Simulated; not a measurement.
# Ge4Se4, r2SCAN: a self-consistent calculation at fixed positions

Program: an electronic-structure code (development build), plane waves with its own PAW datasets. The cell is strained, with displaced atoms. It was generated, and needn't be a real material.

## Input

Lengths are in Å, energies in eV and positions fractional. Keys for the starting density, mixing and convergence are left out.

```yaml
crystal:
  lattice:
    - [4.352049, -0.002774, 0.064609]
    - [-0.006821, 10.180373, -0.010693]
    - [0.056533, -0.003805, 3.767706]
  atoms:
    - { symbol: Ge, position: [0.122187, 0.121515, 0.254338] }
    - { symbol: Ge, position: [0.891891, 0.877603, 0.739796] }
    - { symbol: Ge, position: [0.607272, 0.376106, 0.746745] }
    - { symbol: Ge, position: [0.387968, 0.622251, 0.256185] }
    - { symbol: Se, position: [0.49922, 0.855147, 0.23899] }
    - { symbol: Se, position: [0.496951, 0.143101, 0.758725] }
    - { symbol: Se, position: [0.013745, 0.641854, 0.736327] }
    - { symbol: Se, position: [0.993814, 0.347264, 0.251684] }
kpoints:
  mp_grid: { grid: [4, 2, 5], shift: [0.5, 0.5, 0.0] }
magnetization:
  spin_polarized: false
scf:
  occupations: { method: methfessel_paxton, width: 0.0691 }
  lower_state_search: "off"
hamiltonian:
  pseudopotentials: { kind: paw }
  xc: r2scan
basis:
  ecutwfc: 500
```

## Result

- Free energy: -39124.9502 eV per cell, -4890.6188 eV per atom (its zero depends on the PAW datasets)
- Energy extrapolated to zero smearing: -39124.9502 eV per cell
- Valence electrons: 120
- k-points at the start of the run: 20
- Spin: not polarised

Electrons near each atom are the smooth valence density's integral over a sphere (radii in Å: Ge 1.40, Se 1.40). The spheres may overlap, only waves up to 11 Å⁻¹ are summed, and the values aren't ionic charges.

| Atom | Electrons |
|---|---|
| Ge 1 | 12.91 |
| Ge 2 | 12.79 |
| Ge 3 | 12.82 |
| Ge 4 | 12.86 |
| Se 5 | 15.18 |
| Se 6 | 15.19 |
| Se 7 | 15.18 |
| Se 8 | 15.19 |

Long-wave Fourier components of the smooth valence density, as the integral over the cell of the density times exp(-iG·r), in electrons:

| h k l | d, Å | Re | Im |
|---|---|---|---|
| 0 1 0 | 10.180 | 0.65 | -0.57 |
| 0 2 0 | 5.090 | -12.4 | -0.59 |
| 1 0 0 | 4.351 | -0.57 | -1.95 |
| 1 -1 0 | 4.002 | -7.43 | -0.14 |
| 1 1 0 | 3.999 | -5.85 | -0.08 |
| 0 0 1 | 3.766 | -1.28 | -0.07 |
| 0 1 -1 | 3.535 | 1.54 | -0.45 |
| 0 1 1 | 3.530 | 1.18 | -1.46 |
| 0 3 0 | 3.393 | 0.77 | 1.98 |
| 1 -2 0 | 3.309 | 27.0 | -0.18 |
| 1 2 0 | 3.305 | -28.4 | -0.08 |
| 0 2 -1 | 3.031 | -3.77 | -0.57 |
| 0 2 1 | 3.025 | 3.48 | 2.13 |
| 1 0 1 | 2.891 | -25.4 | 0.24 |

This state isn't known to be the ground state.
